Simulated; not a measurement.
# Ru2Se4, a composed functional: a self-consistent calculation at fixed positions

Program: an electronic-structure code (development build), plane waves with its own PAW datasets. The cell is a known structure type with other elements put in, at an estimated volume. It was generated, and needn't be a real material.

## Input

Lengths are in Å, energies in eV and positions fractional. Keys for the starting density, mixing and convergence are left out.

```yaml
crystal:
  lattice:
    - [5.720211, 0.0, 0.0]
    - [0.0, 5.657899, 0.0]
    - [-0.480572, 0.0, 4.109492]
  atoms:
    - { symbol: Ru, position: [0.0, 0.0, 0.0] }
    - { symbol: Ru, position: [0.5, 0.5, 0.5] }
    - { symbol: Se, position: [0.3, 0.3, 0.044] }
    - { symbol: Se, position: [0.2, 0.8, 0.456] }
    - { symbol: Se, position: [0.7, 0.7, 0.956] }
    - { symbol: Se, position: [0.8, 0.2, 0.544] }
kpoints:
  mp_grid: { grid: [2, 2, 3], shift: [0, 0, 0] }
magnetization:
  spin_polarized: false
scf:
  occupations: { method: fermi_dirac }
hamiltonian:
  pseudopotentials: { kind: paw }
  xc:
    exchange: hjs_pbesol
    correlation: pbesol
    exx: { coeff: 0.249, omega: 0.274 }
basis:
  ecutwfc: 420
```

## Result

The hybrid ran on the mesh above. Its free energy and density were then corrected to a 3×3×5 mesh, by adding the change that a PBEsol run showed between the two meshes.

- Free energy: -33422.4441 eV per cell, -5570.4074 eV per atom (its zero depends on the PAW datasets)
- Valence electrons: 96
- k-points at the start of the run: 8
- Spin: not polarised

Electrons near each atom are the smooth valence density's integral over a sphere (radii in Å: Ru 1.40, Se 1.40). The spheres may overlap, only waves up to 11 Å⁻¹ are summed, and the values aren't ionic charges.

| Atom | Electrons |
|---|---|
| Ru 1 | 15.22 |
| Ru 2 | 15.22 |
| Se 3 | 15.06 |
| Se 4 | 15.06 |
| Se 5 | 15.06 |
| Se 6 | 15.06 |

Long-wave Fourier components of the smooth valence density, as its integral over the cell times exp(-iG·r), in electrons:

| h k l | d, Å | Re | Im |
|---|---|---|---|
| 1 1 0 | 4.009 | 28.4 | 0.00 |
| 1 -1 0 | 4.009 | 28.4 | 0.00 |
| 1 0 -1 | 3.530 | 20.0 | 0.00 |
| 0 1 1 | 3.325 | 7.24 | 0.00 |
| 0 1 -1 | 3.325 | 7.24 | 0.00 |
| 1 0 1 | 3.160 | -4.78 | 0.00 |
| 1 1 -1 | 2.995 | -41.0 | 0.00 |
| 1 -1 -1 | 2.995 | 41.0 | 0.00 |
| 2 0 0 | 2.841 | -15.5 | 0.00 |
| 0 2 0 | 2.829 | -15.5 | 0.00 |
| 1 1 1 | 2.759 | -32.2 | 0.00 |
| 1 -1 1 | 2.759 | 32.2 | 0.00 |
| 2 1 0 | 2.539 | 21.5 | 0.00 |
| 2 -1 0 | 2.539 | -21.5 | 0.00 |

This state isn't known to be the ground state.
